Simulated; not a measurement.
# Se2K2Cu2, HSE06: a self-consistent calculation at fixed positions

Program: an electronic-structure code (development build), plane waves with its own PAW datasets. The cell matches entry 7221372 of the Crystallography Open Database, at 0.999 times its volume per atom.

## Input

Lengths are in Å, energies in eV and positions fractional. Keys for the starting density, mixing and convergence are left out.

```yaml
crystal:
  lattice:
    - [4.17905243, 0.0, 0.0]
    - [-2.08952622, 3.61916938, 0.0]
    - [0.0, 0.0, 9.53783737]
  atoms:
    - { symbol: Se, position: [0.3333, 0.6667, 0.25] }
    - { symbol: Se, position: [0.6666, 0.3333, 0.75] }
    - { symbol: K, position: [0.0, 0.0, 0.0] }
    - { symbol: K, position: [0.0, 0.0, 0.5] }
    - { symbol: Cu, position: [0.3333, 0.6667, 0.75] }
    - { symbol: Cu, position: [0.6666, 0.3333, 0.25] }
kpoints:
  mp_grid: { grid: [2, 2, 1], shift: [0, 0, 0] }
magnetization:
  spin_polarized: false
scf:
  occupations: { method: fermi_dirac, width: 0.0173 }
hamiltonian:
  pseudopotentials: { kind: paw }
  xc: hse06
basis:
  ecutwfc: 420
```

## Result

The hybrid ran on the mesh above. Its free energy and density were then corrected to a 5×5×2 mesh, by adding the change that a PBE run showed between the two meshes.

- Free energy: -27271.8028 eV per cell, -4545.3005 eV per atom (its zero depends on the PAW datasets)
- Valence electrons: 88
- k-points at the start of the run: 3
- Spin: not polarised

Electrons near each atom are the smooth valence density's integral over a sphere (radii in Å: Se 1.40, K 1.40, Cu 1.40). The spheres may overlap, only waves up to 11 Å⁻¹ are summed, and the values aren't ionic charges.

| Atom | Electrons |
|---|---|
| Se 1 | 15.15 |
| Se 2 | 15.15 |
| K 3 | 7.82 |
| K 4 | 7.82 |
| Cu 5 | 18.58 |
| Cu 6 | 18.58 |

Long-wave Fourier components of the smooth valence density, as its integral over the cell times exp(-iG·r), in electrons:

| h k l | d, Å | Re | Im |
|---|---|---|---|
| 0 0 2 | 4.769 | -47.6 | 0.00 |
| 0 1 0 | 3.619 | -16.2 | 0.00 |
| 1 0 0 | 3.619 | -16.2 | -0.01 |
| 1 -1 0 | 3.619 | -16.2 | -0.01 |
| 0 1 1 | 3.384 | -6.22 | 0.00 |
| 0 1 -1 | 3.384 | 6.22 | 0.00 |
| 1 0 1 | 3.384 | 6.22 | 0.00 |
| 1 0 -1 | 3.384 | -6.22 | 0.00 |
| 1 -1 1 | 3.384 | -6.22 | 0.00 |
| 1 -1 -1 | 3.384 | 6.22 | 0.00 |
| 0 1 2 | 2.883 | 34.7 | 0.00 |
| 0 1 -2 | 2.883 | 34.7 | 0.00 |
| 1 0 2 | 2.883 | 34.7 | 0.01 |
| 1 0 -2 | 2.883 | 34.7 | 0.01 |

This state isn't known to be the ground state.
